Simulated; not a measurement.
# P2Ni2Y, a composed functional: a self-consistent calculation at fixed positions

Program: an electronic-structure code (development build), plane waves with its own PAW datasets. The cell is strained, with displaced atoms. It was generated, and needn't be a real material.

## Input

Lengths are in Å, energies in eV and positions fractional. Keys for the starting density, mixing and convergence are left out.

```yaml
crystal:
  lattice:
    - [0.013831, 3.972791, 0.020611]
    - [3.88618, 0.013831, 0.056165]
    - [1.882095, 1.96839, -4.641874]
  atoms:
    - { symbol: P, position: [0.368229, 0.367341, 0.258471] }
    - { symbol: P, position: [0.613162, 0.625401, 0.768521] }
    - { symbol: Ni, position: [0.724753, 0.224586, 0.486925], spin: 2.0 }
    - { symbol: Ni, position: [0.220124, 0.771292, 0.5038], spin: 2.0 }
    - { symbol: "Y", position: [0.976725, 0.017684, 0.017632] }
kpoints:
  mp_grid: { grid: [3, 3, 2], shift: [0, 0, 0] }
magnetization:
  spin_polarized: true
scf:
  occupations: { method: gaussian, width: 0.1115 }
hamiltonian:
  pseudopotentials: { kind: paw }
  xc:
    exchange: pbe
    correlation: pbe
    exx: { coeff: 0.374, omega: 0.334 }
basis:
  ecutwfc: 420
```

## Result

The hybrid ran on the mesh above. Its free energy and density were then corrected to a 5×5×4 mesh, by adding the change that a PBE run showed between the two meshes.

- Free energy: -17043.8879 eV per cell, -3408.7776 eV per atom (its zero depends on the PAW datasets)
- Valence electrons: 57
- k-points at the start of the run: 10
- Spin: collinear
- Total spin moment of the cell: about -0.6 μB

Electrons near each atom are the smooth valence density's integral over a sphere (radii in Å: P 1.39, Ni 1.38, Y 1.40). The spheres may overlap, only waves up to 11 Å⁻¹ are summed, and the values aren't ionic charges. The spin moments are the program's own, from other spheres that don't overlap.

| Atom | Electrons | Spin moment, μB |
|---|---|---|
| P 1 | 5.11 | -0.03 |
| P 2 | 4.90 | -0.04 |
| Ni 3 | 18.24 | -0.17 |
| Ni 4 | 18.21 | -0.23 |
| Y 5 | 8.91 | -0.01 |

Long-wave Fourier components of the smooth valence density, as its integral over the cell times exp(-iG·r), in electrons:

| h k l | d, Å | Re | Im |
|---|---|---|---|
| 0 0 1 | 4.679 | -24.0 | -1.82 |
| 1 0 0 | 3.670 | 3.17 | 0.82 |
| 1 0 1 | 3.643 | 3.93 | 0.55 |
| 0 1 0 | 3.625 | 7.27 | -0.74 |
| 0 1 1 | 3.552 | -3.37 | -1.42 |
| 1 1 1 | 2.787 | -17.8 | -5.99 |
| 1 -1 0 | 2.768 | -18.3 | -2.88 |
| 0 1 -1 | 2.467 | 3.13 | 0.20 |
| 1 0 -1 | 2.466 | 3.58 | 0.98 |
| 1 0 2 | 2.441 | 3.04 | -0.97 |
| 1 1 0 | 2.424 | 27.7 | 4.63 |
| 0 1 2 | 2.399 | 10.8 | -0.98 |
| 1 -1 1 | 2.396 | 27.4 | 5.12 |
| 1 -1 -1 | 2.369 | 26.9 | 4.43 |

This state isn't known to be the ground state.
